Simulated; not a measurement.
# Si2Tm, PBE: a self-consistent calculation at fixed positions

Program: an electronic-structure code (development build), plane waves with its own PAW datasets. The cell is strained, with displaced atoms. It was generated, and needn't be a real material.

## Input

Lengths are in Å, energies in eV and positions fractional. Keys for the starting density, mixing and convergence are left out.

```yaml
crystal:
  lattice:
    - [3.688895, -0.058442, 0.033187]
    - [-1.89506, 3.29343, 0.002834]
    - [0.035828, 0.024218, 4.030966]
  atoms:
    - { symbol: Si, position: [0.327224, 0.613678, 0.508121] }
    - { symbol: Si, position: [0.674787, 0.369865, 0.463239] }
    - { symbol: Tm, position: [0.957164, 0.002571, 0.98885], spin: 2, spin_axis: [1.0, 0.0, 0.0] }
kpoints:
  mp_grid: { grid: [6, 6, 5], shift: [0.0, 0.5, 0.5] }
magnetization:
  noncollinear: true
  spin_orbit: false
  spin_spiral: { q: [0.499, -0.406, 0.306] }
scf:
  occupations: { method: methfessel_paxton, width: 0.042 }
hamiltonian:
  pseudopotentials: { kind: paw }
  xc: pbe
basis:
  ecutwfc: 420
```

## Result

- Free energy: -14182.9539 eV per cell, -4727.6513 eV per atom (its zero depends on the PAW datasets)
- Energy extrapolated to zero smearing: -14182.9541 eV per cell
- Valence electrons: 31
- k-points at the start of the run: 90
- Spin: spinor wavefunctions

Electrons near each atom are the smooth valence density's integral over a sphere (radii in Å: Si 1.40, Tm 1.40). The spheres may overlap, only waves up to 11 Å⁻¹ are summed, and the values aren't ionic charges. The spin moments are the program's own, under a smooth weight round each atom that overlaps its neighbours', so an atom can show some of a neighbour's spin and they needn't add up to the total. Each is in the spiral's frame at its atom.

| Atom | Electrons | Spin moment (x, y, z), μB |
|---|---|---|
| Si 1 | 4.22 | 0.00, 0.00, 0.00 |
| Si 2 | 4.23 | 0.00, 0.00, 0.00 |
| Tm 3 | 21.12 | 1.23, 0.00, 0.00 |

Long-wave Fourier components of the smooth valence density, as its integral over the cell times exp(-iG·r), in electrons:

| h k l | d, Å | Re | Im |
|---|---|---|---|
| 0 0 1 | 4.030 | 14.2 | 0.91 |
| 0 1 0 | 3.263 | 14.4 | -0.38 |
| 1 -1 0 | 3.254 | 15.1 | 4.71 |
| 1 0 0 | 3.168 | 14.4 | 4.34 |
| 0 1 1 | 2.551 | 15.0 | 0.88 |
| 1 -1 1 | 2.544 | 13.4 | 4.92 |
| 0 1 -1 | 2.521 | 15.0 | -1.24 |
| 1 -1 -1 | 2.520 | 14.1 | 2.93 |
| 1 0 1 | 2.517 | 13.9 | 4.73 |
| 1 0 -1 | 2.465 | 13.9 | 2.69 |
| 0 0 2 | 2.015 | 11.6 | 1.65 |
| 1 -2 0 | 1.900 | 10.4 | 3.27 |
| 1 1 0 | 1.848 | 10.1 | 2.66 |
| 2 -1 0 | 1.843 | 8.72 | 5.62 |

This state isn't known to be the ground state. An open f shell has many self-consistent states, and a run often ends in a higher one.
